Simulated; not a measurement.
# TbCs2, a composed functional: a self-consistent calculation at fixed positions

Program: an electronic-structure code (development build), plane waves with its own PAW datasets. The cell is a known structure type with other elements put in, at an estimated volume. It was generated, and needn't be a real material.

## Input

Lengths are in Å, energies in eV and positions fractional. Keys for the starting density, mixing and convergence are left out.

```yaml
crystal:
  lattice:
    - [0.0, 3.99026575, 3.99026575]
    - [3.99026575, 0.0, 3.99026575]
    - [3.99026575, 3.99026575, 0.0]
  atoms:
    - { symbol: Tb, position: [0.0, 0.0, 0.0], spin: 6.0 }
    - { symbol: Cs, position: [0.25, 0.25, 0.25] }
    - { symbol: Cs, position: [0.75, 0.75, 0.75] }
kpoints:
  mp_grid: { grid: [4, 4, 4], shift: [0, 0, 0] }
magnetization:
  spin_polarized: true
scf:
  occupations: { method: fermi_dirac, width: 0.0718 }
hamiltonian:
  pseudopotentials: { kind: paw }
  xc: { exchange: pbe, correlation: pbe, exx: { coeff: 0.323 } }
basis:
  ecutwfc: 420
```

## Result

- Free energy: -21290.7209 eV per cell, -7096.9070 eV per atom (its zero depends on the PAW datasets)
- Energy extrapolated to zero smearing: -21290.7180 eV per cell
- Valence electrons: 37
- k-points at the start of the run: 8
- Spin: collinear
- Total spin moment of the cell: about 10.4 μB

Electrons near each atom are the smooth valence density's integral over a sphere (radii in Å: Tb 1.40, Cs 1.40). The spheres may overlap, only waves up to 11 Å⁻¹ are summed, and the values aren't ionic charges. The spin moments are the program's own, from other spheres that don't overlap.

| Atom | Electrons | Spin moment, μB |
|---|---|---|
| Tb 1 | 16.88 | 7.48 |
| Cs 2 | 6.73 | 0.30 |
| Cs 3 | 6.73 | 0.30 |

Long-wave Fourier components of the smooth valence density, as its integral over the cell times exp(-iG·r), in electrons:

| h k l | d, Å | Re | Im |
|---|---|---|---|
| 0 0 1 | 4.608 | 14.8 | 0.00 |
| 0 1 0 | 4.608 | 14.8 | 0.00 |
| 1 0 0 | 4.608 | 14.8 | 0.00 |
| 1 1 1 | 4.608 | 14.8 | 0.00 |
| 0 1 1 | 3.990 | 4.75 | 0.00 |
| 1 0 1 | 3.990 | 4.75 | 0.00 |
| 1 1 0 | 3.990 | 4.71 | 0.00 |
| 1 2 1 | 2.821 | 16.0 | 0.00 |
| 2 1 1 | 2.821 | 16.0 | 0.00 |
| 0 1 -1 | 2.821 | 16.0 | 0.00 |
| 1 0 -1 | 2.821 | 16.0 | 0.00 |
| 1 1 2 | 2.821 | 16.0 | 0.00 |
| 1 -1 0 | 2.821 | 16.1 | 0.00 |
| 0 1 2 | 2.406 | 9.43 | 0.00 |

This state isn't known to be the ground state. An open f shell has many self-consistent states, and a run often ends in a higher one.
